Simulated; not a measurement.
# Sc5Pd4Zn6, PBE +U: a self-consistent calculation at fixed positions

Program: an electronic-structure code (development build), plane waves with its own PAW datasets. The cell is a known structure type with other elements put in, at an estimated volume. It was generated, and needn't be a real material.

## Input

Lengths are in Å, energies in eV and positions fractional. Keys for the starting density, mixing and convergence are left out.

```yaml
crystal:
  lattice:
    - [-1.961976, 4.667162, 6.492229]
    - [3.923953, 0.0, 0.0]
    - [1.961976, 4.667162, -6.492229]
  atoms:
    - { symbol: Sc, position: [0.0, 0.0, 0.0] }
    - { symbol: Sc, position: [0.27248, 0.27248, 0.72752] }
    - { symbol: Sc, position: [0.72752, 0.72752, 0.27248] }
    - { symbol: Sc, position: [0.6719, 0.5, 0.6719] }
    - { symbol: Sc, position: [0.3281, 0.5, 0.3281] }
    - { symbol: Pd, position: [0.43572, 0.16844, 0.09884], spin: 1.0 }
    - { symbol: Pd, position: [0.90116, 0.16844, 0.56428], spin: 1.0 }
    - { symbol: Pd, position: [0.56428, 0.83156, 0.90116], spin: 1.0 }
    - { symbol: Pd, position: [0.09884, 0.83156, 0.43572], spin: 1.0 }
    - { symbol: Zn, position: [0.72997, 0.35364, 0.02269] }
    - { symbol: Zn, position: [0.97731, 0.35364, 0.27003] }
    - { symbol: Zn, position: [0.27003, 0.64636, 0.97731] }
    - { symbol: Zn, position: [0.02269, 0.64636, 0.72997] }
    - { symbol: Zn, position: [0.41114, 0.91114, 0.58886] }
    - { symbol: Zn, position: [0.58886, 0.08886, 0.41114] }
kpoints:
  mp_grid: { grid: [3, 5, 3], shift: [0.0, 0.5, 0.0] }
magnetization:
  spin_polarized: true
scf:
  occupations: { method: methfessel_paxton, width: 0.0577 }
hamiltonian:
  pseudopotentials: { kind: paw }
  xc: pbe
  hubbard:
    sites: [{ species: Pd, l: d, u_eff: 3.84 }]
    projectors: all-electron-ortho-atomic
basis:
  ecutwfc: 420
```

## Result

- Free energy: -58486.9660 eV per cell, -3899.1311 eV per atom (its zero depends on the PAW datasets)
- Energy extrapolated to zero smearing: -58486.9667 eV per cell
- Valence electrons: 199
- k-points at the start of the run: 16
- Spin: collinear, with every site's spin moment under 0.01 μB

Electrons near each atom are the smooth valence density's integral over a sphere (radii in Å: Sc 1.40, Pd 1.40, Zn 1.40). The spheres may overlap, only waves up to 11 Å⁻¹ are summed, and the values aren't ionic charges.

| Atom | Electrons |
|---|---|
| Sc 1 | 9.33 |
| Sc 2 | 9.65 |
| Sc 3 | 9.65 |
| Sc 4 | 9.58 |
| Sc 5 | 9.58 |
| Pd 6 | 17.63 |
| Pd 7 | 17.63 |
| Pd 8 | 17.63 |
| Pd 9 | 17.63 |
| Zn 10 | 11.78 |
| Zn 11 | 11.78 |
| Zn 12 | 11.78 |
| Zn 13 | 11.78 |
| Zn 14 | 11.88 |
| Zn 15 | 11.88 |

Long-wave Fourier components of the smooth valence density, as its integral over the cell times exp(-iG·r), in electrons:

| h k l | d, Å | Re | Im |
|---|---|---|---|
| 0 0 1 | 7.579 | -5.47 | 0.00 |
| 1 0 0 | 7.579 | -5.47 | 0.00 |
| 1 0 -1 | 6.492 | -25.6 | 0.00 |
| 1 0 1 | 4.667 | -21.3 | 0.00 |
| 1 0 -2 | 3.927 | -10.7 | 0.00 |
| 2 0 -1 | 3.927 | -10.7 | 0.00 |
| 0 0 2 | 3.790 | 20.5 | 0.00 |
| 2 0 0 | 3.790 | 20.5 | 0.00 |
| 1 -1 -1 | 3.756 | 10.2 | 0.00 |
| 0 1 0 | 3.756 | 10.2 | 0.00 |
| 0 1 1 | 3.617 | -22.0 | 0.00 |
| 1 -1 0 | 3.617 | -22.0 | 0.00 |
| 2 0 -2 | 3.246 | -32.6 | 0.00 |
| 1 -1 -2 | 3.160 | 1.83 | 0.00 |

This state isn't known to be the ground state.
